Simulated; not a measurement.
# BiAgCs2Br6, a composed functional: a self-consistent calculation at fixed positions

Program: an electronic-structure code (development build), plane waves with its own PAW datasets. The cell is strained, with displaced atoms. It was generated, and needn't be a real material.

## Input

Lengths are in Å, energies in eV and positions fractional. Keys for the starting density, mixing and convergence are left out.

```yaml
crystal:
  lattice:
    - [-0.087082, 5.414582, 5.689286]
    - [5.505358, -0.01383, 5.616033]
    - [5.582743, 5.418715, -0.091215]
  atoms:
    - { symbol: Bi, position: [0.999869, 0.991802, 0.00817] }
    - { symbol: Ag, position: [0.492258, 0.50652, 0.510004] }
    - { symbol: Cs, position: [0.256299, 0.257675, 0.240493] }
    - { symbol: Cs, position: [0.754086, 0.74501, 0.751241] }
    - { symbol: Br, position: [0.24163, 0.762549, 0.235968] }
    - { symbol: Br, position: [0.25234, 0.750311, 0.754698] }
    - { symbol: Br, position: [0.75323, 0.255101, 0.739433] }
    - { symbol: Br, position: [0.749071, 0.250651, 0.247245] }
    - { symbol: Br, position: [0.259329, 0.242421, 0.741883] }
    - { symbol: Br, position: [0.748394, 0.75189, 0.252057] }
kpoints:
  mp_grid: { grid: [3, 3, 3], shift: [0.0, 0.0, 0.0] }
magnetization:
  spin_polarized: false
scf:
  occupations: { method: fermi_dirac }
  lower_state_search: "off"
hamiltonian:
  pseudopotentials: { kind: paw }
  xc: { exchange: r2scan, correlation: pbesol }
total_charge: -1
basis:
  ecutwfc: 500
```

## Result

- Free energy: -48231.0732 eV per cell, -4823.1073 eV per atom (its zero depends on the PAW datasets)
- Energy extrapolated to zero smearing: -48231.0378 eV per cell
- Valence electrons: 95
- k-points at the start of the run: 14
- Spin: not polarised

Electrons near each atom are the smooth valence density's integral over a sphere (radii in Å: Bi 1.40, Ag 1.40, Cs 1.40, Br 1.40). The spheres may overlap, only waves up to 11 Å⁻¹ are summed, and the values aren't ionic charges.

| Atom | Electrons |
|---|---|
| Bi 1 | 12.85 |
| Ag 2 | 18.03 |
| Cs 3 | 6.69 |
| Cs 4 | 6.69 |
| Br 5 | 6.25 |
| Br 6 | 6.20 |
| Br 7 | 6.21 |
| Br 8 | 6.18 |
| Br 9 | 6.16 |
| Br 10 | 6.17 |

Long-wave Fourier components of the smooth valence density, as its integral over the cell times exp(-iG·r), in electrons:

| h k l | d, Å | Re | Im |
|---|---|---|---|
| 0 0 1 | 6.491 | -4.10 | 0.51 |
| 1 0 0 | 6.485 | -4.77 | -0.77 |
| 0 1 0 | 6.377 | -4.54 | 1.26 |
| 1 1 1 | 6.356 | -3.42 | 0.98 |
| 1 1 0 | 5.696 | 27.4 | 0.82 |
| 0 1 1 | 5.586 | 27.3 | -1.19 |
| 1 0 1 | 5.423 | 27.3 | -1.91 |
| 1 0 -1 | 4.048 | 25.5 | 1.47 |
| 0 1 -1 | 3.934 | 25.2 | 2.17 |
| 1 2 1 | 3.931 | 25.1 | -1.39 |
| 2 1 1 | 3.921 | 25.2 | -1.01 |
| 1 -1 0 | 3.895 | 25.0 | -0.32 |
| 1 1 2 | 3.888 | 25.0 | -2.65 |
| 1 1 -1 | 3.443 | -5.16 | -0.02 |

This state isn't known to be the ground state.
